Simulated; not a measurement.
# S6, r2SCAN: a self-consistent calculation at fixed positions

Program: an electronic-structure code (development build), plane waves with its own PAW datasets. The cell matches entry 9012311 of the Crystallography Open Database, at 1.038 times its volume per atom.

## Input

Lengths are in Å, energies in eV and positions fractional. Keys for the starting density, mixing and convergence are left out.

```yaml
crystal:
  lattice:
    - [5.476403, 3.161805, 1.444448]
    - [-5.476403, 3.161805, 1.444448]
    - [0.0, -6.32361, 1.444448]
  atoms:
    - { symbol: S, position: [0.2509, 0.1483, 0.9173] }
    - { symbol: S, position: [0.9173, 0.2509, 0.1483] }
    - { symbol: S, position: [0.1483, 0.9173, 0.2509] }
    - { symbol: S, position: [0.7491, 0.8517, 0.0827] }
    - { symbol: S, position: [0.0827, 0.7491, 0.8517] }
    - { symbol: S, position: [0.8517, 0.0827, 0.7491] }
kpoints:
  mp_grid: { grid: [5, 5, 5], shift: [0.0, 0.0, 0.0] }
magnetization:
  spin_polarized: false
scf:
  occupations: { method: fermi_dirac }
  lower_state_search: "off"
hamiltonian:
  pseudopotentials: { kind: paw }
  xc: r2scan
basis:
  ecutwfc: 500
```

## Result

- Free energy: -5434.5670 eV per cell, -905.7612 eV per atom (its zero depends on the PAW datasets)
- Energy extrapolated to zero smearing: -5434.5670 eV per cell
- Valence electrons: 36
- k-points at the start of the run: 23
- Spin: not polarised

Electrons near each atom are the smooth valence density's integral over a sphere (radii in Å: S 1.32). The spheres may overlap, only waves up to 11 Å⁻¹ are summed, and the values aren't ionic charges.

| Atom | Electrons |
|---|---|
| S 1 | 5.46 |
| S 2 | 5.46 |
| S 3 | 5.46 |
| S 4 | 5.46 |
| S 5 | 5.46 |
| S 6 | 5.46 |

Long-wave Fourier components of the smooth valence density, as its integral over the cell times exp(-iG·r), in electrons:

| h k l | d, Å | Re | Im |
|---|---|---|---|
| 0 1 -1 | 5.476 | 3.87 | 0.00 |
| 1 0 -1 | 5.476 | 3.87 | 0.00 |
| 1 -1 0 | 5.476 | 3.87 | 0.00 |
| 0 1 0 | 3.942 | 10.4 | 0.00 |
| 1 0 0 | 3.942 | 10.4 | 0.00 |
| 0 0 1 | 3.942 | 10.4 | 0.00 |
| 1 1 -1 | 3.199 | 1.99 | 0.00 |
| 1 -1 1 | 3.199 | 1.99 | 0.00 |
| 1 -1 -1 | 3.199 | 1.99 | 0.00 |
| 1 1 -2 | 3.162 | -6.21 | 0.00 |
| 1 -2 1 | 3.162 | -6.21 | 0.00 |
| 2 -1 -1 | 3.162 | -6.21 | 0.00 |
| 0 2 -1 | 2.762 | -9.52 | 0.00 |
| 2 0 -1 | 2.762 | -1.25 | 0.00 |

This state isn't known to be the ground state.
